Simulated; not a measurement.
# S4Nb2Na2, r2SCAN: a self-consistent calculation at fixed positions

Program: an electronic-structure code (development build), plane waves with its own PAW datasets. The cell is a known structure type with other elements put in, at an estimated volume. It was generated, and needn't be a real material.

## Input

Lengths are in Å, energies in eV and positions fractional. Keys for the starting density, mixing and convergence are left out.

```yaml
crystal:
  lattice:
    - [1.678799, 2.907761, 0.0]
    - [-1.678799, 2.907761, 0.0]
    - [0.0, 0.0, 14.842591]
  atoms:
    - { symbol: S, position: [0.3333, 0.3334, 0.141] }
    - { symbol: S, position: [0.6666, 0.6667, 0.641] }
    - { symbol: S, position: [0.3333, 0.3334, 0.359] }
    - { symbol: S, position: [0.6667, 0.6667, 0.859] }
    - { symbol: Nb, position: [0.0, 0.0, 0.25] }
    - { symbol: Nb, position: [0.0, 0.0, 0.75] }
    - { symbol: Na, position: [0.0, 0.0, 0.0] }
    - { symbol: Na, position: [0.0, 0.0, 0.5] }
kpoints:
  mp_grid: { grid: [6, 6, 2], shift: [0.0, 0.0, 0.5] }
magnetization:
  spin_polarized: false
scf:
  occupations: { method: fermi_dirac }
  lower_state_search: "off"
hamiltonian:
  pseudopotentials: { kind: paw }
  xc: r2scan
basis:
  ecutwfc: 500
```

## Result

- Free energy: -15739.0277 eV per cell, -1967.3785 eV per atom (its zero depends on the PAW datasets)
- Energy extrapolated to zero smearing: -15739.0261 eV per cell
- Valence electrons: 68
- k-points at the start of the run: 21
- Spin: not polarised

Electrons near each atom are the smooth valence density's integral over a sphere (radii in Å: S 1.32, Nb 1.40, Na 1.40). The spheres may overlap, only waves up to 11 Å⁻¹ are summed, and the values aren't ionic charges.

| Atom | Electrons |
|---|---|
| S 1 | 5.52 |
| S 2 | 5.52 |
| S 3 | 5.52 |
| S 4 | 5.52 |
| Nb 5 | 11.36 |
| Nb 6 | 11.36 |
| Na 7 | 8.32 |
| Na 8 | 8.32 |

Long-wave Fourier components of the smooth valence density, as its integral over the cell times exp(-iG·r), in electrons:

| h k l | d, Å | Re | Im |
|---|---|---|---|
| 0 0 2 | 7.421 | -10.5 | 0.00 |
| 0 0 4 | 3.711 | 17.6 | 0.00 |
| 0 1 0 | 2.908 | 21.1 | 0.00 |
| 1 0 0 | 2.908 | 21.1 | 0.00 |
| 1 1 0 | 2.908 | 21.1 | 0.00 |
| 0 1 1 | 2.853 | -6.44 | 0.00 |
| 0 1 -1 | 2.853 | 6.44 | 0.00 |
| 1 0 1 | 2.853 | -6.44 | 0.00 |
| 1 0 -1 | 2.853 | 6.44 | 0.00 |
| 1 1 1 | 2.853 | 6.44 | 0.00 |
| 1 1 -1 | 2.853 | -6.44 | 0.00 |
| 0 1 2 | 2.707 | 1.74 | 0.00 |
| 0 1 -2 | 2.707 | 1.74 | 0.00 |
| 1 0 2 | 2.707 | 1.74 | 0.00 |

This state isn't known to be the ground state.
